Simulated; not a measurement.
# Cl6Ni2, a composed functional: a self-consistent calculation at fixed positions

Program: an electronic-structure code (development build), plane waves with its own PAW datasets. The cell is a known structure type with other elements put in, at an estimated volume. It was generated, and needn't be a real material.

## Input

Lengths are in Å, energies in eV and positions fractional. Keys for the starting density, mixing and convergence are left out.

```yaml
crystal:
  lattice:
    - [3.120684, 5.405178, 0.0]
    - [-3.120684, 5.405178, 0.0]
    - [0.0, 0.0, 5.632304]
  atoms:
    - { symbol: Cl, position: [0.31, 0.69, 0.25] }
    - { symbol: Cl, position: [0.31, 0.0, 0.75] }
    - { symbol: Cl, position: [0.0, 0.31, 0.25] }
    - { symbol: Cl, position: [0.69, 0.31, 0.75] }
    - { symbol: Cl, position: [0.69, 0.0, 0.25] }
    - { symbol: Cl, position: [0.0, 0.69, 0.75] }
    - { symbol: Ni, position: [0.0, 0.0, 0.0] }
    - { symbol: Ni, position: [0.0, 0.0, 0.5] }
kpoints:
  mp_grid: { grid: [2, 2, 2], shift: [0, 0, 0] }
magnetization:
  spin_polarized: false
scf:
  occupations: { method: fermi_dirac }
hamiltonian:
  pseudopotentials: { kind: paw }
  xc:
    exchange: hjs_pbesol
    correlation: pbesol
    exx: { coeff: 0.201, omega: 0.299 }
basis:
  ecutwfc: 420
```

## Result

The hybrid ran on the mesh above. Its free energy and density were then corrected to a 4×4×3 mesh, by adding the change that a PBEsol run showed between the two meshes.

- Free energy: -18019.4971 eV per cell, -2252.4371 eV per atom (its zero depends on the PAW datasets)
- Valence electrons: 78
- k-points at the start of the run: 4
- Spin: not polarised

Electrons near each atom are the smooth valence density's integral over a sphere (radii in Å: Cl 1.28, Ni 1.38). The spheres may overlap, only waves up to 11 Å⁻¹ are summed, and the values aren't ionic charges.

| Atom | Electrons |
|---|---|
| Cl 1 | 6.10 |
| Cl 2 | 6.10 |
| Cl 3 | 6.10 |
| Cl 4 | 6.10 |
| Cl 5 | 6.10 |
| Cl 6 | 6.10 |
| Ni 7 | 17.40 |
| Ni 8 | 17.40 |

Long-wave Fourier components of the smooth valence density, as its integral over the cell times exp(-iG·r), in electrons:

| h k l | d, Å | Re | Im |
|---|---|---|---|
| 1 0 0 | 5.405 | 35.2 | 0.00 |
| 1 1 0 | 5.405 | 35.2 | 0.00 |
| 0 1 0 | 5.405 | 35.2 | 0.00 |
| 1 -1 0 | 3.121 | 16.8 | 0.00 |
| 2 1 0 | 3.121 | 16.8 | 0.00 |
| 1 2 0 | 3.121 | 16.8 | 0.00 |
| 0 0 2 | 2.816 | 7.26 | 0.00 |
| 1 2 1 | 2.730 | 15.0 | 0.00 |
| 1 2 -1 | 2.730 | -15.0 | 0.00 |
| 1 -1 1 | 2.730 | 15.0 | 0.00 |
| 1 -1 -1 | 2.730 | -15.0 | 0.00 |
| 2 1 1 | 2.730 | -15.0 | 0.00 |
| 2 1 -1 | 2.730 | 15.0 | 0.00 |
| 2 0 0 | 2.703 | 22.4 | 0.00 |

This state isn't known to be the ground state.
